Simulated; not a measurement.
# Tm2Si2Dy2, a composed functional: a self-consistent calculation at fixed positions

Program: an electronic-structure code (development build), plane waves with its own PAW datasets. The cell is a known structure type with other elements put in, at an estimated volume. It was generated, and needn't be a real material.

## Input

Lengths are in Å, energies in eV and positions fractional. Keys for the starting density, mixing and convergence are left out.

```yaml
crystal:
  lattice:
    - [2.215928, 3.838099, 0.0]
    - [-2.215928, 3.838099, 0.0]
    - [0.0, 0.0, 7.927315]
  atoms:
    - { symbol: Tm, position: [0.3333, 0.3334, 0.25] }
    - { symbol: Tm, position: [0.6666, 0.6667, 0.75] }
    - { symbol: Si, position: [0.3333, 0.3334, 0.75] }
    - { symbol: Si, position: [0.6666, 0.6667, 0.25] }
    - { symbol: Dy, position: [0.0, 0.0, 0.0] }
    - { symbol: Dy, position: [0.0, 0.0, 0.5] }
kpoints:
  mp_grid: { grid: [5, 5, 3], shift: [0.0, 0.0, 0.0] }
magnetization:
  spin_polarized: false
scf:
  occupations: { method: fermi_dirac }
  lower_state_search: "off"
hamiltonian:
  pseudopotentials: { kind: paw }
  xc: { exchange: { rpbe: 0.78, pbe: 0.22 }, correlation: vwn5 }
basis:
  ecutwfc: 420
```

## Result

- Free energy: -48684.6656 eV per cell, -8114.1109 eV per atom (its zero depends on the PAW datasets)
- Energy extrapolated to zero smearing: -48683.8807 eV per cell
- Valence electrons: 94
- k-points at the start of the run: 18
- Spin: not polarised

Electrons near each atom are the smooth valence density's integral over a sphere (radii in Å: Tm 1.40, Si 1.40, Dy 1.40). The spheres may overlap, only waves up to 11 Å⁻¹ are summed, and the values aren't ionic charges.

| Atom | Electrons |
|---|---|
| Tm 1 | 21.31 |
| Tm 2 | 21.31 |
| Si 3 | 3.63 |
| Si 4 | 3.63 |
| Dy 5 | 18.00 |
| Dy 6 | 18.00 |

Long-wave Fourier components of the smooth valence density, as its integral over the cell times exp(-iG·r), in electrons:

| h k l | d, Å | Re | Im |
|---|---|---|---|
| 0 0 2 | 3.964 | -10.7 | 0.00 |
| 0 1 0 | 3.838 | 9.71 | 0.01 |
| 1 0 0 | 3.838 | 9.71 | -0.01 |
| 1 1 0 | 3.838 | 9.72 | 0.00 |
| 0 1 1 | 3.454 | -26.6 | 0.01 |
| 0 1 -1 | 3.454 | 26.6 | -0.01 |
| 1 0 1 | 3.454 | -26.6 | -0.01 |
| 1 0 -1 | 3.454 | 26.6 | 0.01 |
| 1 1 1 | 3.454 | 26.6 | 0.00 |
| 1 1 -1 | 3.454 | -26.6 | 0.00 |
| 0 1 2 | 2.757 | 39.8 | -0.01 |
| 0 1 -2 | 2.757 | 39.8 | -0.01 |
| 1 0 2 | 2.757 | 39.8 | 0.01 |
| 1 0 -2 | 2.757 | 39.8 | 0.01 |

This state isn't known to be the ground state.
